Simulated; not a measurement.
# NdBi2O4Br, a composed functional: a self-consistent calculation at fixed positions

Program: an electronic-structure code (development build), plane waves with its own PAW datasets. The cell matches entry 1526511 of the Crystallography Open Database, at 0.983 times its volume per atom.

## Input

Lengths are in Å, energies in eV and positions fractional. Keys for the starting density, mixing and convergence are left out.

```yaml
crystal:
  lattice:
    - [3.905685, 0.0, 0.0]
    - [0.0, 3.905685, 0.0]
    - [0.0, 0.0, 9.167794]
  atoms:
    - { symbol: Nd, position: [0.0, 0.0, 0.0] }
    - { symbol: Bi, position: [0.5, 0.5, 0.7242] }
    - { symbol: Bi, position: [0.5, 0.5, 0.2758] }
    - { symbol: O, position: [0.5, 0.0, 0.839] }
    - { symbol: O, position: [0.0, 0.5, 0.839] }
    - { symbol: O, position: [0.5, 0.0, 0.161] }
    - { symbol: O, position: [0.0, 0.5, 0.161] }
    - { symbol: Br, position: [0.0, 0.0, 0.5] }
kpoints:
  mp_grid: { grid: [5, 5, 2], shift: [0.0, 0.0, 0.0] }
magnetization:
  spin_polarized: false
scf:
  occupations: { method: cold, width: 0.0111 }
  lower_state_search: "off"
hamiltonian:
  pseudopotentials: { kind: paw }
  xc: { exchange: b88, correlation: pbe }
basis:
  ecutwfc: 420
```

## Result

- Free energy: -37312.1783 eV per cell, -4664.0223 eV per atom (its zero depends on the PAW datasets)
- Energy extrapolated to zero smearing: -37312.1772 eV per cell
- Valence electrons: 75
- k-points at the start of the run: 12
- Spin: not polarised

Electrons near each atom are the smooth valence density's integral over a sphere (radii in Å: Nd 1.40, Bi 1.40, O 0.95, Br 1.40). The spheres may overlap, only waves up to 11 Å⁻¹ are summed, and the values aren't ionic charges.

| Atom | Electrons |
|---|---|
| Nd 1 | 11.55 |
| Bi 2 | 12.76 |
| Bi 3 | 12.76 |
| O 4 | 5.70 |
| O 5 | 5.70 |
| O 6 | 5.70 |
| O 7 | 5.70 |
| Br 8 | 6.07 |

Long-wave Fourier components of the smooth valence density, as its integral over the cell times exp(-iG·r), in electrons:

| h k l | d, Å | Re | Im |
|---|---|---|---|
| 0 0 1 | 9.168 | 14.2 | 0.00 |
| 0 0 2 | 4.584 | -15.5 | 0.00 |
| 0 1 0 | 3.906 | -6.72 | 0.00 |
| 1 0 0 | 3.906 | -6.72 | 0.00 |
| 0 1 1 | 3.593 | 7.32 | 0.00 |
| 0 1 -1 | 3.593 | 7.32 | 0.00 |
| 1 0 1 | 3.593 | 7.32 | 0.00 |
| 1 0 -1 | 3.593 | 7.32 | 0.00 |
| 0 0 3 | 3.056 | -6.97 | 0.00 |
| 0 1 2 | 2.973 | 24.0 | 0.00 |
| 0 1 -2 | 2.973 | 24.0 | 0.00 |
| 1 0 2 | 2.973 | 24.0 | 0.00 |
| 1 0 -2 | 2.973 | 24.0 | 0.00 |
| 1 1 0 | 2.762 | 5.51 | 0.00 |

A later search on this cell and these settings reached a state 4.5 meV per atom lower, so the state above isn't the ground state.
